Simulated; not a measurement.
# Nd2N2, PBE: a self-consistent calculation at fixed positions

Program: an electronic-structure code (development build), plane waves with its own PAW datasets. The cell is strained, with displaced atoms. It was generated, and needn't be a real material.

## Input

Lengths are in Å, energies in eV and positions fractional. Keys for the starting density, mixing and convergence are left out.

```yaml
crystal:
  lattice:
    - [-2.882644, 5.290905, 2.567611]
    - [2.585609, -0.094542, 2.459661]
    - [2.534452, 2.493049, -0.043386]
  atoms:
    - { symbol: Nd, position: [0.972289, 0.036596, 0.015955] }
    - { symbol: Nd, position: [0.457696, 0.517199, 9.8e-05] }
    - { symbol: "N", position: [0.240005, 0.846901, 0.464989] }
    - { symbol: "N", position: [0.791922, 0.299472, 0.44812] }
kpoints:
  mp_grid: { grid: [3, 6, 6], shift: [0.0, 0.5, 0.0] }
magnetization:
  spin_polarized: false
scf:
  occupations: { method: fermi_dirac }
  lower_state_search: "off"
hamiltonian:
  pseudopotentials: { kind: paw }
  xc: pbe
basis:
  ecutwfc: 420
```

## Result

- Free energy: -15432.1600 eV per cell, -3858.0400 eV per atom (its zero depends on the PAW datasets)
- Energy extrapolated to zero smearing: -15431.6618 eV per cell
- Valence electrons: 38
- k-points at the start of the run: 54
- Spin: not polarised

Electrons near each atom are the smooth valence density's integral over a sphere (radii in Å: Nd 1.40, N 1.02). The spheres may overlap, only waves up to 11 Å⁻¹ are summed, and the values aren't ionic charges.

| Atom | Electrons |
|---|---|
| Nd 1 | 11.68 |
| Nd 2 | 11.63 |
| N 3 | 4.76 |
| N 4 | 4.75 |

Long-wave Fourier components of the smooth valence density, as its integral over the cell times exp(-iG·r), in electrons:

| h k l | d, Å | Re | Im |
|---|---|---|---|
| 1 0 0 | 6.180 | 1.77 | -1.17 |
| 2 0 0 | 3.090 | 5.60 | 7.15 |
| 1 0 1 | 3.062 | -0.56 | -1.41 |
| 0 1 1 | 3.056 | -1.75 | -1.18 |
| 0 1 0 | 3.032 | 0.82 | -1.28 |
| 1 -1 0 | 3.005 | 5.92 | 2.63 |
| 0 0 1 | 2.933 | 6.12 | -2.50 |
| 1 1 1 | 2.867 | 5.79 | 1.91 |
| 1 -1 -1 | 2.627 | 15.5 | 5.06 |
| 2 0 1 | 2.587 | 15.5 | 4.37 |
| 1 1 0 | 2.507 | 14.8 | -2.65 |
| 2 -1 0 | 2.461 | -2.37 | -0.92 |
| 1 0 -1 | 2.369 | -1.10 | 0.46 |
| 2 1 1 | 2.303 | -0.25 | -1.45 |

This state isn't known to be the ground state.
